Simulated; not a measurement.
# ReLuBa2O6, PBE +U: a self-consistent calculation at fixed positions

Program: an electronic-structure code (development build), plane waves with its own PAW datasets. The cell is a known structure type with other elements put in, at an estimated volume. It was generated, and needn't be a real material.

## Input

Lengths are in Å, energies in eV and positions fractional. Keys for the starting density, mixing and convergence are left out.

```yaml
crystal:
  lattice:
    - [0.0, 4.18886563, 4.18886563]
    - [4.18886563, 0.0, 4.18886563]
    - [4.18886563, 4.18886563, 0.0]
  atoms:
    - { symbol: Re, position: [0.0, 0.0, 0.0], spin: 2.0 }
    - { symbol: Lu, position: [0.5, 0.5, 0.5] }
    - { symbol: Ba, position: [0.25, 0.25, 0.25] }
    - { symbol: Ba, position: [0.75, 0.75, 0.75] }
    - { symbol: O, position: [0.762600928, 0.237399072, 0.237399072] }
    - { symbol: O, position: [0.237399072, 0.762600928, 0.762600928] }
    - { symbol: O, position: [0.237399072, 0.762600928, 0.237399072] }
    - { symbol: O, position: [0.762600928, 0.237399072, 0.762600928] }
    - { symbol: O, position: [0.237399072, 0.237399072, 0.762600928] }
    - { symbol: O, position: [0.762600928, 0.762600928, 0.237399072] }
kpoints:
  mp_grid: { grid: [4, 4, 4], shift: [0.0, 0.0, 0.0] }
magnetization:
  spin_polarized: true
scf:
  occupations: { method: fermi_dirac, width: 0.0916 }
  lower_state_search: "off"
hamiltonian:
  pseudopotentials: { kind: paw }
  xc: pbe
  hubbard:
    projectors: all-electron-ortho-atomic
    sites: [{ species: Re, l: d, u_eff: 1.5 }]
basis:
  ecutwfc: 420
```

## Result

- Free energy: -40914.2939 eV per cell, -4091.4294 eV per atom (its zero depends on the PAW datasets)
- Energy extrapolated to zero smearing: -40914.2476 eV per cell
- Valence electrons: 96
- k-points at the start of the run: 8
- Spin: collinear
- Total spin moment of the cell: about 2.0 μB

Electrons near each atom are the smooth valence density's integral over a sphere (radii in Å: Re 1.40, Lu 1.40, Ba 1.40, O 0.95). The spheres may overlap, only waves up to 11 Å⁻¹ are summed, and the values aren't ionic charges. The spin moments are the program's own, from other spheres that don't overlap.

| Atom | Electrons | Spin moment, μB |
|---|---|---|
| Re 1 | 14.17 | 0.95 |
| Lu 2 | 23.23 | 0.02 |
| Ba 3 | 7.37 | 0.01 |
| Ba 4 | 7.37 | 0.01 |
| O 5 | 5.71 | 0.03 |
| O 6 | 5.71 | 0.03 |
| O 7 | 5.71 | 0.03 |
| O 8 | 5.71 | 0.03 |
| O 9 | 5.71 | 0.03 |
| O 10 | 5.71 | 0.03 |

Eigenvalues of the Hubbard occupation matrices (spin up; spin down):

- Re 1 5d: 0.41 0.41 0.80 0.80 0.80; 0.30 0.30 0.30 0.38 0.38

Long-wave Fourier components of the smooth valence density, as its integral over the cell times exp(-iG·r), in electrons:

| h k l | d, Å | Re | Im |
|---|---|---|---|
| 0 0 1 | 4.837 | -7.08 | 0.00 |
| 0 1 0 | 4.837 | -7.08 | 0.00 |
| 1 0 0 | 4.837 | -7.08 | 0.00 |
| 1 1 1 | 4.837 | -7.08 | 0.00 |
| 0 1 1 | 4.189 | 30.3 | 0.00 |
| 1 0 1 | 4.189 | 30.3 | 0.00 |
| 1 1 0 | 4.189 | 30.3 | 0.00 |
| 0 1 -1 | 2.962 | 22.9 | 0.00 |
| 1 0 -1 | 2.962 | 22.9 | 0.00 |
| 1 1 2 | 2.962 | 22.9 | 0.00 |
| 1 2 1 | 2.962 | 22.9 | 0.00 |
| 1 -1 0 | 2.962 | 22.9 | 0.00 |
| 2 1 1 | 2.962 | 22.9 | 0.00 |
| 0 1 2 | 2.526 | -9.46 | 0.00 |

This state isn't known to be the ground state.
